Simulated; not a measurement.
# Ge2Ni2Tb, r2SCAN: a self-consistent calculation at fixed positions

Program: an electronic-structure code (development build), plane waves with its own PAW datasets. The cell is a known structure type with other elements put in, at an estimated volume. It was generated, and needn't be a real material.

## Input

Lengths are in Å, energies in eV and positions fractional. Keys for the starting density, mixing and convergence are left out.

```yaml
crystal:
  lattice:
    - [0.0, 4.131728, 0.0]
    - [4.131728, 0.0, 0.0]
    - [2.065864, 2.065864, -4.913765]
  atoms:
    - { symbol: Ge, position: [0.3708, 0.3708, 0.2584] }
    - { symbol: Ge, position: [0.6292, 0.6292, 0.7416] }
    - { symbol: Ni, position: [0.25, 0.75, 0.5] }
    - { symbol: Ni, position: [0.75, 0.25, 0.5] }
    - { symbol: Tb, position: [0.0, 0.0, 0.0] }
kpoints:
  mp_grid: { grid: [5, 5, 4], shift: [0.5, 0.5, 0.5] }
magnetization:
  spin_polarized: false
scf:
  occupations: { method: gaussian, width: 0.0298 }
  lower_state_search: standard
hamiltonian:
  pseudopotentials: { kind: paw }
  xc: r2scan
basis:
  ecutwfc: 500
```

## Result

- Free energy: -30251.0109 eV per cell, -6050.2022 eV per atom (its zero depends on the PAW datasets)
- Energy extrapolated to zero smearing: -30251.0103 eV per cell
- Valence electrons: 83
- k-points at the start of the run: 50 (the crystal's symmetry wasn't imposed)
- Spin: not polarised

Electrons near each atom are the smooth valence density's integral over a sphere (radii in Å: Ge 1.40, Ni 1.38, Tb 1.40). The spheres may overlap, only waves up to 11 Å⁻¹ are summed, and the values aren't ionic charges.

| Atom | Electrons |
|---|---|
| Ge 1 | 13.29 |
| Ge 2 | 13.29 |
| Ni 3 | 17.82 |
| Ni 4 | 17.82 |
| Tb 5 | 16.85 |

Long-wave Fourier components of the smooth valence density, as its integral over the cell times exp(-iG·r), in electrons:

| h k l | d, Å | Re | Im |
|---|---|---|---|
| 0 0 1 | 4.914 | -18.2 | 0.00 |
| 0 1 0 | 3.809 | -1.51 | 0.00 |
| 0 1 1 | 3.809 | -1.51 | 0.00 |
| 1 0 0 | 3.809 | -1.50 | 0.00 |
| 1 0 1 | 3.809 | -1.50 | 0.00 |
| 1 1 1 | 2.922 | 3.38 | 0.00 |
| 1 -1 0 | 2.922 | 3.38 | 0.00 |
| 0 1 2 | 2.567 | 23.5 | 0.00 |
| 0 1 -1 | 2.567 | 23.5 | 0.00 |
| 1 0 2 | 2.567 | 23.5 | 0.00 |
| 1 0 -1 | 2.567 | 23.5 | 0.00 |
| 1 1 0 | 2.511 | 33.7 | 0.00 |
| 1 1 2 | 2.511 | 33.8 | 0.00 |
| 1 -1 1 | 2.511 | 33.7 | 0.00 |

This state isn't known to be the ground state.
